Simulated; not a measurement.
# La4Cd2As4, HSE06: a self-consistent calculation at fixed positions

Program: an electronic-structure code (development build), plane waves with its own PAW datasets. The cell is a known structure type with other elements put in, then strained and with its atoms displaced. It was generated, and needn't be a real material.

## Input

Lengths are in Å, energies in eV and positions fractional. Keys for the starting density, mixing and convergence are left out.

```yaml
crystal:
  lattice:
    - [4.479889, 0.001175, -0.00509]
    - [2.237716, -8.532999, -0.010939]
    - [0.008593, -0.007472, -7.565822]
  atoms:
    - { symbol: La, position: [0.379047, 0.422895, 0.422262] }
    - { symbol: La, position: [0.725521, 0.592891, 0.910956] }
    - { symbol: La, position: [0.477725, 0.087126, 0.71213] }
    - { symbol: La, position: [0.506995, 0.89601, 0.272644] }
    - { symbol: Cd, position: [0.091385, 0.82024, 0.591742] }
    - { symbol: Cd, position: [0.864904, 0.202871, 0.088694] }
    - { symbol: As, position: [0.117196, 0.887516, 0.874728] }
    - { symbol: As, position: [0.917414, 0.119382, 0.487449] }
    - { symbol: As, position: [0.345108, 0.352195, 0.986449] }
    - { symbol: As, position: [0.665858, 0.682772, 0.497802] }
kpoints:
  mp_grid: { grid: [3, 1, 2], shift: [0, 0, 0] }
magnetization:
  spin_polarized: false
scf:
  occupations: { method: gaussian, width: 0.0622 }
hamiltonian:
  pseudopotentials: { kind: paw }
  xc: hse06
basis:
  ecutwfc: 420
```

## Result

The hybrid ran on the mesh above. Its free energy and density were then corrected to a 4×2×3 mesh, by adding the change that a PBE run showed between the two meshes.

- Free energy: -60969.6633 eV per cell, -6096.9663 eV per atom (its zero depends on the PAW datasets)
- Valence electrons: 144
- k-points at the start of the run: 4
- Spin: not polarised

Electrons near each atom are the smooth valence density's integral over a sphere (radii in Å: La 1.40, Cd 1.40, As 1.40). The spheres may overlap, only waves up to 11 Å⁻¹ are summed, and the values aren't ionic charges.

| Atom | Electrons |
|---|---|
| La 1 | 8.10 |
| La 2 | 8.10 |
| La 3 | 8.31 |
| La 4 | 8.30 |
| Cd 5 | 19.18 |
| Cd 6 | 18.74 |
| As 7 | 14.31 |
| As 8 | 14.23 |
| As 9 | 14.14 |
| As 10 | 14.39 |

Long-wave Fourier components of the smooth valence density, as its integral over the cell times exp(-iG·r), in electrons:

| h k l | d, Å | Re | Im |
|---|---|---|---|
| 0 1 0 | 8.534 | 19.8 | 1.80 |
| 0 0 1 | 7.566 | -7.68 | 10.5 |
| 0 1 1 | 5.667 | -27.5 | -20.6 |
| 0 1 -1 | 5.656 | 9.63 | -35.4 |
| 1 0 0 | 4.334 | 12.6 | 2.96 |
| 1 1 0 | 4.332 | 30.0 | -0.67 |
| 0 2 0 | 4.267 | -21.9 | 5.69 |
| 0 0 2 | 3.783 | 42.4 | -3.48 |
| 1 1 1 | 3.764 | -9.71 | 6.05 |
| 1 0 1 | 3.763 | 12.0 | 1.99 |
| 1 0 -1 | 3.758 | -15.7 | -14.0 |
| 1 1 -1 | 3.755 | 8.23 | -2.44 |
| 0 2 1 | 3.720 | -5.74 | 17.4 |
| 0 2 -1 | 3.713 | 6.89 | 11.0 |

This state isn't known to be the ground state.
